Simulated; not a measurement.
# Cs2OsO2Cl4, r2SCAN +U: a self-consistent calculation at fixed positions

Program: an electronic-structure code (development build), plane waves with its own PAW datasets. The cell is a known structure type with other elements put in, then strained and with its atoms displaced. It was generated, and needn't be a real material.

## Input

Lengths are in Å, energies in eV and positions fractional. Keys for the starting density, mixing and convergence are left out.

```yaml
crystal:
  lattice:
    - [-3.491548, 3.537668, 4.384792]
    - [3.516039, -3.539495, 4.405814]
    - [3.636009, 3.683956, -4.386251]
  atoms:
    - { symbol: Cs, position: [0.74616, 0.246694, 0.503494] }
    - { symbol: Cs, position: [0.241175, 0.749598, 0.489432] }
    - { symbol: Os, position: [0.995299, 0.996685, 0.986661] }
    - { symbol: O, position: [0.192159, 0.189306, 0.003313] }
    - { symbol: O, position: [0.79758, 0.799699, 0.999464] }
    - { symbol: Cl, position: [0.239374, 0.232761, 0.471742] }
    - { symbol: Cl, position: [0.241901, 0.76692, 0.999662] }
    - { symbol: Cl, position: [0.761817, 0.758466, 0.521863] }
    - { symbol: Cl, position: [0.759156, 0.241545, 0.992655] }
kpoints:
  mp_grid: { grid: [3, 3, 4], shift: [0.5, 0.5, 0.0] }
magnetization:
  spin_polarized: false
scf:
  occupations: { method: gaussian, width: 0.0214 }
  lower_state_search: "off"
hamiltonian:
  pseudopotentials: { kind: paw }
  xc: r2scan
  hubbard:
    projectors: all-electron-ortho-atomic
    sites: [{ species: Os, l: d, u: 3.88, j: 0.92 }]
basis:
  ecutwfc: 500
```

## Result

- Free energy: -28245.3761 eV per cell, -3138.3751 eV per atom (its zero depends on the PAW datasets)
- Energy extrapolated to zero smearing: -28245.3761 eV per cell
- Valence electrons: 74
- k-points at the start of the run: 19
- Spin: not polarised

Electrons near each atom are the smooth valence density's integral over a sphere (radii in Å: Cs 1.40, Os 1.40, O 0.95, Cl 1.28). The spheres may overlap, only waves up to 11 Å⁻¹ are summed, and the values aren't ionic charges.

| Atom | Electrons |
|---|---|
| Cs 1 | 6.72 |
| Cs 2 | 6.72 |
| Os 3 | 15.99 |
| O 4 | 5.83 |
| O 5 | 5.63 |
| Cl 6 | 6.25 |
| Cl 7 | 6.29 |
| Cl 8 | 6.27 |
| Cl 9 | 6.28 |

Eigenvalues of the Hubbard occupation matrices (for one spin):

- Os 3 5d: 0.45 0.50 0.52 0.52 0.99

Long-wave Fourier components of the smooth valence density, as its integral over the cell times exp(-iG·r), in electrons:

| h k l | d, Å | Re | Im |
|---|---|---|---|
| 0 1 -1 | 5.580 | 17.8 | -0.57 |
| 1 0 0 | 5.577 | 18.3 | 0.54 |
| 0 1 0 | 5.561 | 18.8 | 0.44 |
| 1 0 -1 | 5.531 | 18.9 | -0.49 |
| 0 0 1 | 5.184 | 11.8 | 0.75 |
| 1 -1 0 | 4.979 | 11.8 | -0.84 |
| 1 1 -1 | 4.395 | 13.8 | -1.80 |
| 1 -1 1 | 3.609 | 10.8 | 0.94 |
| 1 -1 -1 | 3.574 | 10.9 | -0.21 |
| 1 1 0 | 3.358 | 9.83 | -0.01 |
| 1 1 -2 | 3.346 | 9.85 | -2.20 |
| 0 2 -1 | 3.302 | 9.71 | -0.06 |
| 2 0 -1 | 3.288 | 9.44 | -0.33 |
| 1 0 1 | 3.071 | 9.95 | 1.08 |

This state isn't known to be the ground state.
